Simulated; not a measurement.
# Ni2Mo2O6, PBE: a self-consistent calculation at fixed positions

Program: an electronic-structure code (development build), plane waves with its own PAW datasets. The cell is a known structure type with other elements put in, then strained and with its atoms displaced. It was generated, and needn't be a real material.

## Input

Lengths are in Å, energies in eV and positions fractional. Keys for the starting density, mixing and convergence are left out.

```yaml
crystal:
  lattice:
    - [2.276183, -1.626312, -3.964923]
    - [-0.149043, 3.108248, -4.151401]
    - [3.235685, 1.5476, 4.10618]
  atoms:
    - { symbol: Ni, position: [0.395468, 0.265753, 0.059223], spin: 2.0 }
    - { symbol: Ni, position: [0.618098, 0.700117, 0.957241], spin: 2.0 }
    - { symbol: Mo, position: [0.157316, 0.138017, 0.39374], spin: 2.0 }
    - { symbol: Mo, position: [0.792114, 0.818426, 0.520944], spin: 2.0 }
    - { symbol: O, position: [0.545831, 0.950606, 0.742242] }
    - { symbol: O, position: [0.266157, 0.579816, 0.78769] }
    - { symbol: O, position: [0.921091, 0.227304, 0.706464] }
    - { symbol: O, position: [0.431919, 0.052355, 0.195724] }
    - { symbol: O, position: [0.788227, 0.43966, 0.276983] }
    - { symbol: O, position: [0.088244, 0.752256, 0.237601] }
kpoints:
  mp_grid: { grid: [4, 4, 4], shift: [0.5, 0.5, 0.5] }
magnetization:
  spin_polarized: true
scf:
  occupations: { method: methfessel_paxton, width: 0.0357 }
hamiltonian:
  pseudopotentials: { kind: paw }
  xc: pbe
total_charge: 1
basis:
  ecutwfc: 420
```

## Result

- Free energy: -25002.2467 eV per cell, -2500.2247 eV per atom (its zero depends on the PAW datasets)
- Energy extrapolated to zero smearing: -25002.2467 eV per cell
- Valence electrons: 99
- k-points at the start of the run: 32
- Spin: collinear
- Total spin moment of the cell: about 1.0 μB

Electrons near each atom are the smooth valence density's integral over a sphere (radii in Å: Ni 1.38, Mo 1.40, O 0.95). The spheres may overlap, only waves up to 11 Å⁻¹ are summed, and the values aren't ionic charges. The spin moments are the program's own, from other spheres that don't overlap.

| Atom | Electrons | Spin moment, μB |
|---|---|---|
| Ni 1 | 18.97 | 0.37 |
| Ni 2 | 18.31 | 0.81 |
| Mo 3 | 13.23 | -0.07 |
| Mo 4 | 13.34 | -0.18 |
| O 5 | 5.82 | 0.04 |
| O 6 | 5.57 | 0.06 |
| O 7 | 5.53 | 0.07 |
| O 8 | 6.14 | 0.02 |
| O 9 | 5.85 | 0.02 |
| O 10 | 5.61 | 0.02 |

Long-wave Fourier components of the smooth valence density, as its integral over the cell times exp(-iG·r), in electrons:

| h k l | d, Å | Re | Im |
|---|---|---|---|
| 0 0 1 | 4.657 | 12.0 | -6.46 |
| 0 1 0 | 4.414 | 5.73 | 1.35 |
| 1 0 0 | 4.168 | -15.3 | 1.15 |
| 1 1 -1 | 4.063 | -6.17 | -1.03 |
| 0 1 -1 | 3.885 | -1.49 | 1.78 |
| 1 0 -1 | 3.687 | -19.4 | -1.59 |
| 1 1 0 | 3.633 | -23.8 | -4.96 |
| 0 1 1 | 2.788 | -20.7 | -2.59 |
| 1 0 1 | 2.734 | -33.8 | -6.67 |
| 1 1 -2 | 2.696 | -33.7 | -2.70 |
| 1 -1 0 | 2.654 | 19.0 | -2.44 |
| 1 2 -1 | 2.580 | 18.3 | 7.86 |
| 2 1 -1 | 2.425 | 26.2 | 4.90 |
| 0 1 -2 | 2.402 | 9.12 | 7.58 |

This state isn't known to be the ground state.
